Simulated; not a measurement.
# Er2Cs2Se6Zn2, PBE: a self-consistent calculation at fixed positions

Program: an electronic-structure code (development build), plane waves with its own PAW datasets. The cell is a slab in vacuum. It was generated, and needn't be a real material.

## Input

Lengths are in Å, energies in eV and positions fractional. Keys for the starting density, mixing and convergence are left out.

```yaml
crystal:
  lattice:
    - [10.347888, 0.0, 0.0]
    - [-0.173026, 11.11073, 0.0]
    - [0.0, 0.0, 14.698357]
  atoms:
    - { symbol: Er, position: [0.851172, 0.992135, 0.119533] }
    - { symbol: Er, position: [0.855393, 0.495323, 0.111099] }
    - { symbol: Cs, position: [0.438831, 0.750188, 0.060958] }
    - { symbol: Cs, position: [0.283646, 0.242321, 0.160446] }
    - { symbol: Se, position: [0.128286, 0.933219, 0.074234] }
    - { symbol: Se, position: [0.581448, 0.446153, 0.140434] }
    - { symbol: Se, position: [0.597296, 0.042353, 0.144127] }
    - { symbol: Se, position: [0.140996, 0.535555, 0.077537] }
    - { symbol: Se, position: [0.79977, 0.749162, 0.075749] }
    - { symbol: Se, position: [0.944925, 0.250062, 0.152188] }
    - { symbol: Zn, position: [0.062114, 0.74499, 0.018353] }
    - { symbol: Zn, position: [0.683074, 0.2457, 0.178185] }
kpoints:
  mp_grid: { grid: [2, 2, 1], shift: [0.5, 0.0, 0.0] }
magnetization:
  spin_polarized: false
scf:
  occupations: { method: fermi_dirac }
  lower_state_search: "off"
hamiltonian:
  pseudopotentials: { kind: paw }
  xc: pbe
basis:
  ecutwfc: 420
```

## Result

- Free energy: -74976.4432 eV per cell, -6248.0369 eV per atom (its zero depends on the PAW datasets)
- Energy extrapolated to zero smearing: -74975.7782 eV per cell
- Valence electrons: 182
- k-points at the start of the run: 2
- Spin: not polarised

Electrons near each atom are the smooth valence density's integral over a sphere (radii in Å: Er 1.40, Cs 1.40, Se 1.40, Zn 1.40). The spheres may overlap, only waves up to 11 Å⁻¹ are summed, and the values aren't ionic charges.

| Atom | Electrons |
|---|---|
| Er 1 | 19.88 |
| Er 2 | 19.82 |
| Cs 3 | 6.67 |
| Cs 4 | 6.67 |
| Se 5 | 14.94 |
| Se 6 | 14.91 |
| Se 7 | 14.99 |
| Se 8 | 14.86 |
| Se 9 | 14.95 |
| Se 10 | 14.93 |
| Zn 11 | 11.04 |
| Zn 12 | 11.05 |

Long-wave Fourier components of the smooth valence density, as its integral over the cell times exp(-iG·r), in electrons:

| h k l | d, Å | Re | Im |
|---|---|---|---|
| 0 0 1 | 14.698 | 132 | -110 |
| 0 1 0 | 11.111 | -0.42 | 0.93 |
| 1 0 0 | 10.347 | 35.8 | 42.0 |
| 0 1 1 | 8.863 | -21.9 | 16.1 |
| 0 1 -1 | 8.863 | 18.7 | 18.2 |
| 1 0 1 | 8.461 | 69.9 | 11.3 |
| 1 0 -1 | 8.461 | -2.35 | 36.1 |
| 1 -1 0 | 7.631 | -12.5 | -11.2 |
| 1 1 0 | 7.514 | 12.0 | 17.5 |
| 0 0 2 | 7.349 | 25.5 | -143 |
| 1 -1 1 | 6.773 | -7.51 | -2.80 |
| 1 -1 -1 | 6.773 | -6.03 | -20.7 |
| 1 1 1 | 6.690 | 12.4 | 5.80 |
| 1 1 -1 | 6.690 | -0.24 | 24.0 |

This state isn't known to be the ground state.
